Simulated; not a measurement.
# PbCoO3, HSE06: a self-consistent calculation at fixed positions

Program: an electronic-structure code (development build), plane waves with its own PAW datasets. The cell is a known structure type with other elements put in, at an estimated volume. It was generated, and needn't be a real material.

## Input

Lengths are in Å, energies in eV and positions fractional. Keys for the starting density, mixing and convergence are left out.

```yaml
crystal:
  lattice:
    - [3.72568894, 0.0, 0.0]
    - [0.0, 3.72568894, 0.0]
    - [0.0, 0.0, 4.59759154]
  atoms:
    - { symbol: Pb, position: [0.0, 0.0, 0.0] }
    - { symbol: Co, position: [0.5, 0.5, 0.5674], spin: 3.0 }
    - { symbol: O, position: [0.5, 0.5, 0.2102] }
    - { symbol: O, position: [0.5, 0.0, 0.6915] }
    - { symbol: O, position: [0.0, 0.5, 0.6915] }
kpoints:
  mp_grid: { grid: [5, 5, 4], shift: [0, 0, 0] }
magnetization:
  spin_polarized: true
scf:
  occupations: { method: fermi_dirac }
hamiltonian:
  pseudopotentials: { kind: paw }
  xc: hse06
basis:
  ecutwfc: 420
```

## Result

- Free energy: -18732.2886 eV per cell, -3746.4577 eV per atom (its zero depends on the PAW datasets)
- Energy extrapolated to zero smearing: -18732.2618 eV per cell
- Valence electrons: 49
- k-points at the start of the run: 18
- Spin: collinear
- Total spin moment of the cell: about 3.1 μB

Electrons near each atom are the smooth valence density's integral over a sphere (radii in Å: Pb 1.40, Co 1.39, O 0.95). The spheres may overlap, only waves up to 11 Å⁻¹ are summed, and the values aren't ionic charges. The spin moments are the program's own, from other spheres that don't overlap.

| Atom | Electrons | Spin moment, μB |
|---|---|---|
| Pb 1 | 11.91 | -0.03 |
| Co 2 | 17.81 | 2.40 |
| O 3 | 5.70 | 0.41 |
| O 4 | 5.70 | -0.07 |
| O 5 | 5.70 | -0.07 |

Long-wave Fourier components of the smooth valence density, as the integral over the cell of the density times exp(-iG·r), in electrons:

| h k l | d, Å | Re | Im |
|---|---|---|---|
| 0 0 1 | 4.598 | -5.49 | 10.7 |
| 0 1 0 | 3.726 | -9.47 | 0.00 |
| 1 0 0 | 3.726 | -9.47 | 0.00 |
| 0 1 1 | 2.895 | 17.2 | -0.73 |
| 0 1 -1 | 2.895 | 17.2 | 0.73 |
| 1 0 1 | 2.895 | 17.2 | -0.73 |
| 1 0 -1 | 2.895 | 17.2 | 0.73 |
| 1 1 0 | 2.635 | 13.8 | 0.00 |
| 1 -1 0 | 2.635 | 13.8 | 0.00 |
| 0 0 2 | 2.299 | 3.99 | -14.5 |
| 1 1 1 | 2.286 | -0.78 | -5.86 |
| 1 1 -1 | 2.286 | -0.78 | 5.86 |
| 1 -1 1 | 2.286 | -0.78 | -5.86 |
| 1 -1 -1 | 2.286 | -0.78 | 5.86 |

This state isn't known to be the ground state. A hybrid can settle in a wrong state on a partly filled d or f shell, so these values are doubtful.
